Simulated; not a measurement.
# O4Ni2Na2, r2SCAN: a self-consistent calculation at fixed positions

Program: an electronic-structure code (development build), plane waves with its own PAW datasets. The cell matches entry 4124638 of the Crystallography Open Database, at 0.993 times its volume per atom.

## Input

Lengths are in Å, energies in eV and positions fractional. Keys for the starting density, mixing and convergence are left out.

```yaml
crystal:
  lattice:
    - [5.31753562, 0.0, 0.0]
    - [4.61184976, -1.4266559, -5.22375544]
    - [4.61184976, 1.4266559, -5.22375544]
  atoms:
    - { symbol: O, position: [0.1755, 0.1025, 0.1025] }
    - { symbol: O, position: [0.6755, 0.6025, 0.6025] }
    - { symbol: O, position: [0.3245, 0.3975, 0.3975] }
    - { symbol: O, position: [0.8245, 0.8975, 0.8975] }
    - { symbol: Ni, position: [0.0, 0.0, 0.0] }
    - { symbol: Ni, position: [0.5, 0.5, 0.5] }
    - { symbol: Na, position: [0.25, 0.25, 0.25] }
    - { symbol: Na, position: [0.75, 0.75, 0.75] }
kpoints:
  mp_grid: { grid: [5, 6, 6], shift: [0.0, 0.5, 0.5] }
magnetization:
  spin_polarized: true
scf:
  occupations: { method: fermi_dirac, width: 0.0788 }
hamiltonian:
  pseudopotentials: { kind: paw }
  xc: r2scan
basis:
  ecutwfc: 500
```

## Result

- Free energy: -16942.8248 eV per cell, -2117.8531 eV per atom (its zero depends on the PAW datasets)
- Energy extrapolated to zero smearing: -16942.8182 eV per cell
- Valence electrons: 78
- k-points at the start of the run: 54
- Spin: collinear
- Total spin moment of the cell: about 2.0 μB

Electrons near each atom are the smooth valence density's integral over a sphere (radii in Å: O 0.95, Ni 1.38, Na 1.40). The spheres may overlap, only waves up to 11 Å⁻¹ are summed, and the values aren't ionic charges. The spin moments are the program's own, from other spheres that don't overlap.

| Atom | Electrons | Spin moment, μB |
|---|---|---|
| O 1 | 5.68 | 0.05 |
| O 2 | 5.68 | 0.05 |
| O 3 | 5.68 | 0.05 |
| O 4 | 5.68 | 0.05 |
| Ni 5 | 18.07 | 0.88 |
| Ni 6 | 18.07 | 0.88 |
| Na 7 | 8.64 | 0.00 |
| Na 8 | 8.64 | 0.00 |

Long-wave Fourier components of the smooth valence density, as its integral over the cell times exp(-iG·r), in electrons:

| h k l | d, Å | Re | Im |
|---|---|---|---|
| 0 1 1 | 5.224 | 22.4 | 0.00 |
| 2 2 2 | 2.635 | 13.6 | 0.00 |
| 0 2 2 | 2.612 | 23.8 | 0.00 |
| 2 1 1 | 2.490 | 22.0 | 0.00 |
| 1 0 1 | 2.476 | 9.35 | 0.00 |
| 1 1 0 | 2.476 | 9.35 | 0.00 |
| 1 1 2 | 2.405 | 20.9 | 0.00 |
| 1 2 1 | 2.405 | 20.9 | 0.00 |
| 2 3 3 | 2.235 | 47.6 | 0.00 |
| 1 0 -1 | 2.100 | 44.5 | 0.00 |
| 1 -1 0 | 2.100 | 44.5 | 0.00 |
| 2 0 0 | 1.993 | 3.20 | 0.00 |
| 1 2 3 | 1.977 | 5.72 | 0.00 |
| 1 3 2 | 1.977 | 5.72 | 0.00 |

This state isn't known to be the ground state.
